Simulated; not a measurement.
# C3Lu, HSE06 with spin-orbit coupling: a self-consistent calculation at fixed positions

Program: an electronic-structure code (development build), plane waves with its own PAW datasets. The cell is a known structure type with other elements put in, at an estimated volume. It was generated, and needn't be a real material.

## Input

Lengths are in Å, energies in eV and positions fractional. Keys for the starting density, mixing and convergence are left out.

```yaml
crystal:
  lattice:
    - [3.526176, 0.0, 0.0]
    - [0.0, 3.526176, 0.0]
    - [0.0, 0.0, 3.526176]
  atoms:
    - { symbol: C, position: [0.0, 0.5, 0.5] }
    - { symbol: C, position: [0.5, 0.0, 0.5] }
    - { symbol: C, position: [0.5, 0.5, 0.0] }
    - { symbol: Lu, position: [0.0, 0.0, 0.0] }
kpoints:
  mp_grid: { grid: [3, 3, 3], shift: [0, 0, 0] }
magnetization:
  noncollinear: true
  spin_orbit: true
scf:
  occupations: { method: gaussian, width: 0.1677 }
hamiltonian:
  pseudopotentials: { kind: paw_fr }
  xc: hse06
basis:
  ecutwfc: 420
```

## Result

The hybrid ran on the mesh above. Its free energy and density were then corrected to a 5×5×5 mesh, by adding the change that a PBE run showed between the two meshes.

- Free energy: -15477.2222 eV per cell, -3869.3056 eV per atom (its zero depends on the PAW datasets)
- Valence electrons: 37
- k-points at the start of the run: 4
- Spin: spinor wavefunctions, with every site's spin moment under 0.01 μB

Electrons near each atom are the smooth valence density's integral over a sphere (radii in Å: C 1.06, Lu 1.40). The spheres may overlap, only waves up to 11 Å⁻¹ are summed, and the values aren't ionic charges.

| Atom | Electrons |
|---|---|
| C 1 | 3.29 |
| C 2 | 3.29 |
| C 3 | 3.29 |
| Lu 4 | 23.24 |

Long-wave Fourier components of the smooth valence density, as its integral over the cell times exp(-iG·r), in electrons:

| h k l | d, Å | Re | Im |
|---|---|---|---|
| 0 0 1 | 3.526 | 16.2 | 0.00 |
| 0 1 0 | 3.526 | 16.2 | 0.00 |
| 1 0 0 | 3.526 | 16.2 | 0.00 |
| 0 1 1 | 2.493 | 13.4 | 0.00 |
| 0 1 -1 | 2.493 | 13.4 | 0.00 |
| 1 0 1 | 2.493 | 13.4 | 0.00 |
| 1 0 -1 | 2.493 | 13.4 | 0.00 |
| 1 1 0 | 2.493 | 13.4 | 0.00 |
| 1 -1 0 | 2.493 | 13.4 | 0.00 |
| 1 1 1 | 2.036 | 16.1 | 0.00 |
| 1 1 -1 | 2.036 | 16.1 | 0.00 |
| 1 -1 1 | 2.036 | 16.1 | 0.00 |
| 1 -1 -1 | 2.036 | 16.1 | 0.00 |
| 0 0 2 | 1.763 | 13.0 | 0.00 |

A later search on this cell and these settings reached a lower state, so the state above isn't the ground state.
